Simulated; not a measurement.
# Zn3Cr, PBE: a self-consistent calculation at fixed positions

Program: an electronic-structure code (development build), plane waves with its own PAW datasets. The cell is a known structure type with other elements put in, then strained and with its atoms displaced. It was generated, and needn't be a real material.

## Input

Lengths are in Å, energies in eV and positions fractional. Keys for the starting density, mixing and convergence are left out.

```yaml
crystal:
  lattice:
    - [-0.138037, 3.350716, 3.358515]
    - [3.10934, -0.042341, 3.262819]
    - [3.103231, 3.248911, -0.036232]
  atoms:
    - { symbol: Zn, position: [0.463984, 0.505995, 0.510478] }
    - { symbol: Cr, position: [0.015418, 0.958847, 0.968121] }
    - { symbol: Zn, position: [0.247666, 0.182638, 0.272898] }
    - { symbol: Zn, position: [0.755965, 0.728684, 0.808769] }
kpoints:
  mp_grid: { grid: [5, 5, 5], shift: [0.0, 0.5, 0.0] }
magnetization:
  spin_polarized: false
scf:
  occupations: { method: fermi_dirac }
  lower_state_search: "off"
hamiltonian:
  pseudopotentials: { kind: paw }
  xc: pbe
basis:
  ecutwfc: 420
```

## Result

- Free energy: -13332.2904 eV per cell, -3333.0726 eV per atom (its zero depends on the PAW datasets)
- Energy extrapolated to zero smearing: -13332.1681 eV per cell
- Valence electrons: 50
- k-points at the start of the run: 63
- Spin: not polarised

Electrons near each atom are the smooth valence density's integral over a sphere (radii in Å: Zn 1.40, Cr 1.40). The spheres may overlap, only waves up to 11 Å⁻¹ are summed, and the values aren't ionic charges.

| Atom | Electrons |
|---|---|
| Zn 1 | 11.10 |
| Cr 2 | 12.98 |
| Zn 3 | 11.19 |
| Zn 4 | 11.22 |

Long-wave Fourier components of the smooth valence density, as its integral over the cell times exp(-iG·r), in electrons:

| h k l | d, Å | Re | Im |
|---|---|---|---|
| 1 0 0 | 3.909 | 2.00 | -3.22 |
| 0 1 0 | 3.760 | 3.52 | 3.85 |
| 0 0 1 | 3.750 | 3.09 | 2.26 |
| 1 1 1 | 3.691 | -4.64 | 2.61 |
| 1 1 0 | 3.326 | 1.65 | -1.37 |
| 1 0 1 | 3.318 | 1.69 | 7.18 |
| 0 1 1 | 3.171 | 0.48 | 3.10 |
| 2 1 1 | 2.369 | 28.0 | 4.50 |
| 1 -1 0 | 2.345 | 27.9 | -4.90 |
| 1 0 -1 | 2.342 | 28.1 | 3.28 |
| 0 1 -1 | 2.330 | 27.1 | 7.93 |
| 1 2 1 | 2.251 | 25.1 | 8.50 |
| 1 1 2 | 2.244 | 25.6 | 1.21 |
| 2 1 0 | 2.037 | -1.64 | -2.82 |

This state isn't known to be the ground state.
